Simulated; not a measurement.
# CoSb2O6, PBE +U: a self-consistent calculation at fixed positions

Program: an electronic-structure code (development build), plane waves with its own PAW datasets. The cell is a crystal's, with a point defect. It was generated, and needn't be a real material.

## Input

Lengths are in Å, energies in eV and positions fractional. Keys for the starting density, mixing and convergence are left out.

```yaml
crystal:
  lattice:
    - [2.439231, 4.329474, -0.013358]
    - [-2.348178, 4.276904, -0.046646]
    - [0.033772, -0.035148, 5.035927]
  atoms:
    - { symbol: Co, position: [0.998112, 0.99384, 0.987156] }
    - { symbol: Sb, position: [0.327263, 0.335052, 0.469687] }
    - { symbol: Sb, position: [0.688812, 0.653585, 0.508458] }
    - { symbol: O, position: [0.408298, 0.621803, 0.297312] }
    - { symbol: O, position: [0.006321, 0.360815, 0.340863] }
    - { symbol: O, position: [0.586401, 0.995113, 0.284652] }
    - { symbol: O, position: [0.968501, 0.633119, 0.713202] }
    - { symbol: O, position: [0.625598, 0.373074, 0.687505] }
    - { symbol: O, position: [0.392171, 0.995009, 0.710893] }
kpoints:
  mp_grid: { grid: [4, 4, 4], shift: [0.5, 0.0, 0.0] }
magnetization:
  spin_polarized: true
scf:
  occupations: { method: fermi_dirac }
hamiltonian:
  pseudopotentials: { kind: paw }
  xc: pbe
  hubbard:
    projectors: all-electron-ortho-atomic
    sites: [{ species: Co, l: d, u_eff: 4.53 }]
basis:
  ecutwfc: 420
```

## Result

- Free energy: -21484.3476 eV per cell, -2387.1497 eV per atom (its zero depends on the PAW datasets)
- Energy extrapolated to zero smearing: -21484.3476 eV per cell
- Valence electrons: 83
- k-points at the start of the run: 32
- Spin: collinear
- Total spin moment of the cell: about 3.0 μB

Electrons near each atom are the smooth valence density's integral over a sphere (radii in Å: Co 1.39, Sb 1.40, O 0.95). The spheres may overlap, only waves up to 11 Å⁻¹ are summed, and the values aren't ionic charges. The spin moments are the program's own, from other spheres that don't overlap.

| Atom | Electrons | Spin moment, μB |
|---|---|---|
| Co 1 | 15.48 | 2.72 |
| Sb 2 | 15.75 | 0.00 |
| Sb 3 | 16.63 | 0.00 |
| O 4 | 5.96 | 0.02 |
| O 5 | 6.28 | 0.01 |
| O 6 | 6.05 | 0.01 |
| O 7 | 6.03 | 0.02 |
| O 8 | 5.94 | 0.02 |
| O 9 | 5.91 | 0.02 |

Eigenvalues of the Hubbard occupation matrices (spin up; spin down):

- Co 1 3d: 1.00 1.00 1.00 1.00 1.00; 0.01 0.07 0.08 1.00 1.00

Long-wave Fourier components of the smooth valence density, as its integral over the cell times exp(-iG·r), in electrons:

| h k l | d, Å | Re | Im |
|---|---|---|---|
| 0 0 1 | 5.035 | -19.1 | 0.23 |
| 1 1 0 | 4.302 | -3.62 | -1.72 |
| 1 0 0 | 4.222 | -1.51 | 1.75 |
| 0 1 0 | 4.145 | -1.40 | 0.22 |
| 1 1 -1 | 3.294 | 23.4 | 1.30 |
| 1 1 1 | 3.248 | 24.2 | 3.52 |
| 1 0 1 | 3.244 | 17.6 | 2.48 |
| 0 1 -1 | 3.230 | 27.1 | 0.86 |
| 1 0 -1 | 3.227 | 24.3 | -4.13 |
| 0 1 1 | 3.171 | 22.6 | 3.41 |
| 0 0 2 | 2.518 | 7.34 | 4.94 |
| 2 1 0 | 2.484 | 15.7 | 0.27 |
| 1 2 0 | 2.437 | 14.3 | 0.88 |
| 1 -1 0 | 2.393 | 15.4 | -2.07 |

This state isn't known to be the ground state.
